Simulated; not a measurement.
# Cd2In4Te8, a composed functional: a self-consistent calculation at fixed positions

Program: an electronic-structure code (development build), plane waves with its own PAW datasets. The cell is a slab in vacuum. It was generated, and needn't be a real material.

## Input

Lengths are in Å, energies in eV and positions fractional. Keys for the starting density, mixing and convergence are left out.

```yaml
crystal:
  lattice:
    - [7.704193, 0.0, 0.0]
    - [3.098095, 6.020599, 0.0]
    - [0.0, 0.0, 27.30003079]
  atoms:
    - { symbol: Cd, position: [0.180934, 0.900022, 0.39717116] }
    - { symbol: Cd, position: [0.539543, 0.707728, 0.58920423] }
    - { symbol: In, position: [0.337796, 0.33706, 0.49182595] }
    - { symbol: In, position: [0.70986, 0.174555, 0.68864504] }
    - { symbol: In, position: [0.686902, 0.638434, 0.43668803] }
    - { symbol: In, position: [0.111203, 0.4169, 0.62881826] }
    - { symbol: Te, position: [0.006983, 0.196627, 0.46565099] }
    - { symbol: Te, position: [0.414771, 0.993964, 0.65819452] }
    - { symbol: Te, position: [0.450336, 0.486717, 0.41445018] }
    - { symbol: Te, position: [0.83795, 0.323368, 0.59987681] }
    - { symbol: Te, position: [0.857866, 0.802399, 0.36231766] }
    - { symbol: Te, position: [0.218391, 0.61833, 0.56975995] }
    - { symbol: Te, position: [0.264276, 0.090671, 0.31135496] }
    - { symbol: Te, position: [0.659511, 0.948864, 0.50260364] }
kpoints:
  mp_grid: { grid: [3, 3, 1], shift: [0.5, 0.0, 0.0] }
magnetization:
  spin_polarized: false
scf:
  occupations: { method: gaussian, width: 0.0431 }
  lower_state_search: "off"
hamiltonian:
  pseudopotentials: { kind: paw }
  xc:
    exchange: { pbe: { weight: 1.0, kappa: 0.524, mu: 0.245 } }
    correlation: lyp
efield:
  axis: 3
  dipole_correction: true
basis:
  ecutwfc: 420
```

## Result

- Free energy: -94844.0874 eV per cell, -6774.5777 eV per atom (its zero depends on the PAW datasets)
- Energy extrapolated to zero smearing: -94844.0831 eV per cell
- Valence electrons: 220
- k-points at the start of the run: 5
- Spin: not polarised

Electrons near each atom are the smooth valence density's integral over a sphere (radii in Å: Cd 1.40, In 1.40, Te 1.40). The spheres may overlap, only waves up to 11 Å⁻¹ are summed, and the values aren't ionic charges.

| Atom | Electrons |
|---|---|
| Cd 1 | 18.84 |
| Cd 2 | 18.88 |
| In 3 | 11.54 |
| In 4 | 11.30 |
| In 5 | 11.56 |
| In 6 | 11.62 |
| Te 7 | 14.11 |
| Te 8 | 14.18 |
| Te 9 | 14.28 |
| Te 10 | 14.24 |
| Te 11 | 13.96 |
| Te 12 | 14.27 |
| Te 13 | 13.89 |
| Te 14 | 14.17 |

Long-wave Fourier components of the smooth valence density, as its integral over the cell times exp(-iG·r), in electrons:

| h k l | d, Å | Re | Im |
|---|---|---|---|
| 0 0 1 | 27.300 | -168 | 5.45 |
| 0 0 2 | 13.650 | 57.3 | -4.93 |
| 0 0 3 | 9.100 | 28.4 | -2.69 |
| 1 0 0 | 6.850 | -15.8 | -12.7 |
| 0 0 4 | 6.825 | -47.8 | 12.7 |
| 1 0 1 | 6.644 | -3.97 | -7.31 |
| 1 0 -1 | 6.644 | 27.9 | 22.5 |
| 1 0 2 | 6.123 | 5.90 | 19.7 |
| 1 0 -2 | 6.123 | -16.5 | -13.8 |
| 1 1 0 | 6.119 | -3.89 | -23.2 |
| 0 1 0 | 6.021 | 10.1 | 4.64 |
| 1 1 1 | 5.971 | -1.18 | 12.6 |
| 1 1 -1 | 5.971 | -0.35 | 20.0 |
| 0 1 1 | 5.879 | 18.2 | -23.1 |

This state isn't known to be the ground state.
